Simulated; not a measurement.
# Li2P2H4O4, a composed functional: a self-consistent calculation at fixed positions

Program: an electronic-structure code (development build), plane waves with its own PAW datasets. The cell is a slab in vacuum. It was generated, and needn't be a real material.

## Input

Lengths are in Å, energies in eV and positions fractional. Keys for the starting density, mixing and convergence are left out.

```yaml
crystal:
  lattice:
    - [6.692488, 0.0, 0.0]
    - [-1.742559, 9.074836, 0.0]
    - [0.0, 0.0, 19.44264893]
  atoms:
    - { symbol: Li, position: [0.095114, 0.817918, 0.55865787] }
    - { symbol: Li, position: [0.049678, 0.549168, 0.4866354] }
    - { symbol: P, position: [0.730071, 0.757378, 0.44764372] }
    - { symbol: P, position: [0.29605, 0.070497, 0.4650547] }
    - { symbol: H, position: [0.569891, 0.644229, 0.43718323] }
    - { symbol: H, position: [0.54152, 0.499064, 0.56002689] }
    - { symbol: H, position: [0.460136, 0.171432, 0.46974685] }
    - { symbol: H, position: [0.624237, 0.842329, 0.48932217] }
    - { symbol: O, position: [0.903082, 0.715465, 0.48850691] }
    - { symbol: O, position: [0.258721, 0.632382, 0.56281677] }
    - { symbol: O, position: [0.942953, 0.358862, 0.51555628] }
    - { symbol: O, position: [0.234609, 0.997316, 0.52906872] }
kpoints:
  mp_grid: { grid: [3, 2, 1], shift: [0.5, 0.5, 0.0] }
magnetization:
  spin_polarized: false
scf:
  occupations: { method: fermi_dirac }
  lower_state_search: "off"
hamiltonian:
  pseudopotentials: { kind: paw }
  xc: { exchange: r2scan, correlation: pbe }
efield:
  axis: 3
  dipole_correction: true
basis:
  ecutwfc: 500
```

## Result

- Free energy: -4254.4702 eV per cell, -354.5392 eV per atom (its zero depends on the PAW datasets)
- Energy extrapolated to zero smearing: -4254.2911 eV per cell
- Valence electrons: 44
- k-points at the start of the run: 3
- Spin: not polarised

Electrons near each atom are the smooth valence density's integral over a sphere (radii in Å: Li 1.40, P 1.39, H 0.66, O 0.95). The spheres may overlap, only waves up to 11 Å⁻¹ are summed, and the values aren't ionic charges.

| Atom | Electrons |
|---|---|
| Li 1 | 3.11 |
| Li 2 | 3.27 |
| P 3 | 6.26 |
| P 4 | 6.26 |
| H 5 | 0.80 |
| H 6 | 0.37 |
| H 7 | 0.88 |
| H 8 | 0.76 |
| O 9 | 5.92 |
| O 10 | 5.30 |
| O 11 | 5.30 |
| O 12 | 5.94 |

Long-wave Fourier components of the smooth valence density, as its integral over the cell times exp(-iG·r), in electrons:

| h k l | d, Å | Re | Im |
|---|---|---|---|
| 0 0 1 | 19.443 | -42.1 | 1.57 |
| 0 0 2 | 9.721 | 36.7 | -3.00 |
| 0 1 0 | 9.075 | -1.14 | 12.0 |
| 0 1 1 | 8.223 | 0.66 | -12.6 |
| 0 1 -1 | 8.223 | 1.40 | -9.70 |
| 0 1 2 | 6.634 | -0.09 | 11.3 |
| 0 1 -2 | 6.634 | -1.37 | 6.34 |
| 1 0 0 | 6.572 | 10.1 | -7.08 |
| 0 0 3 | 6.481 | -29.2 | 4.14 |
| 1 0 1 | 6.226 | -5.83 | 7.74 |
| 1 0 -1 | 6.226 | -14.4 | 5.39 |
| 1 -1 0 | 5.875 | -3.44 | -8.79 |
| 1 -1 1 | 5.624 | 2.51 | 5.26 |
| 1 -1 -1 | 5.624 | 4.40 | 12.2 |

This state isn't known to be the ground state.
